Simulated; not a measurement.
# Fe4Na4Bi8, r2SCAN: a self-consistent calculation at fixed positions

Program: an electronic-structure code (development build), plane waves with its own PAW datasets. The cell is a known structure type with other elements put in, then strained and with its atoms displaced. It was generated, and needn't be a real material.

## Input

Lengths are in Å, energies in eV and positions fractional. Keys for the starting density, mixing and convergence are left out.

```yaml
crystal:
  lattice:
    - [6.927152, -0.003664, 0.004675]
    - [-0.00461, 8.753883, -0.014512]
    - [0.004432, -0.010935, 6.584704]
  atoms:
    - { symbol: Fe, position: [0.060214, 0.136256, 0.00894] }
    - { symbol: Fe, position: [0.934139, 0.880326, 0.508327] }
    - { symbol: Fe, position: [0.44681, 0.620957, 0.507969] }
    - { symbol: Fe, position: [0.567685, 0.377275, 0.007152] }
    - { symbol: Na, position: [0.421467, 0.159777, 0.492561] }
    - { symbol: Na, position: [0.576478, 0.86006, 0.989441] }
    - { symbol: Na, position: [0.096456, 0.643871, 0.991546] }
    - { symbol: Na, position: [0.92639, 0.342604, 0.500769] }
    - { symbol: Bi, position: [0.059795, 0.089243, 0.342747] }
    - { symbol: Bi, position: [0.950602, 0.908071, 0.831954] }
    - { symbol: Bi, position: [0.464304, 0.57744, 0.842859] }
    - { symbol: Bi, position: [0.545802, 0.40962, 0.353075] }
    - { symbol: Bi, position: [0.378863, 0.14444, 0.926856] }
    - { symbol: Bi, position: [0.614484, 0.832883, 0.441147] }
    - { symbol: Bi, position: [0.123778, 0.65541, 0.430882] }
    - { symbol: Bi, position: [0.872292, 0.348062, 0.950028] }
kpoints:
  mp_grid: { grid: [3, 2, 3], shift: [0.5, 0.5, 0.0] }
magnetization:
  spin_polarized: false
scf:
  occupations: { method: methfessel_paxton, width: 0.1194 }
  lower_state_search: "off"
hamiltonian:
  pseudopotentials: { kind: paw }
  xc: r2scan
basis:
  ecutwfc: 500
```

## Result

- Free energy: -123169.2809 eV per cell, -7698.0801 eV per atom (its zero depends on the PAW datasets)
- Energy extrapolated to zero smearing: -123169.2841 eV per cell
- Valence electrons: 220
- k-points at the start of the run: 9
- Spin: not polarised

Electrons near each atom are the smooth valence density's integral over a sphere (radii in Å: Fe 1.40, Na 1.40, Bi 1.40). The spheres may overlap, only waves up to 11 Å⁻¹ are summed, and the values aren't ionic charges.

| Atom | Electrons |
|---|---|
| Fe 1 | 16.60 |
| Fe 2 | 16.74 |
| Fe 3 | 16.90 |
| Fe 4 | 16.85 |
| Na 5 | 8.51 |
| Na 6 | 8.42 |
| Na 7 | 8.42 |
| Na 8 | 8.43 |
| Bi 9 | 13.29 |
| Bi 10 | 13.30 |
| Bi 11 | 13.36 |
| Bi 12 | 13.32 |
| Bi 13 | 13.15 |
| Bi 14 | 13.23 |
| Bi 15 | 13.12 |
| Bi 16 | 13.31 |

Long-wave Fourier components of the smooth valence density, as its integral over the cell times exp(-iG·r), in electrons:

| h k l | d, Å | Re | Im |
|---|---|---|---|
| 0 1 0 | 8.754 | -1.72 | -1.80 |
| 1 0 0 | 6.927 | -2.15 | 0.46 |
| 0 0 1 | 6.585 | -1.35 | 1.19 |
| 1 -1 0 | 5.435 | 41.9 | -0.21 |
| 1 1 0 | 5.429 | 40.5 | -2.85 |
| 0 1 -1 | 5.271 | 8.15 | -38.6 |
| 0 1 1 | 5.254 | -9.21 | -36.3 |
| 1 0 1 | 4.776 | -1.01 | -0.79 |
| 1 0 -1 | 4.769 | 2.56 | 2.06 |
| 0 2 0 | 4.377 | -5.19 | 0.27 |
| 1 -1 1 | 4.198 | -7.99 | -12.7 |
| 1 1 -1 | 4.191 | 3.79 | -15.4 |
| 1 1 1 | 4.187 | -5.81 | -16.1 |
| 1 -1 -1 | 4.185 | -3.36 | -16.2 |

This state isn't known to be the ground state.
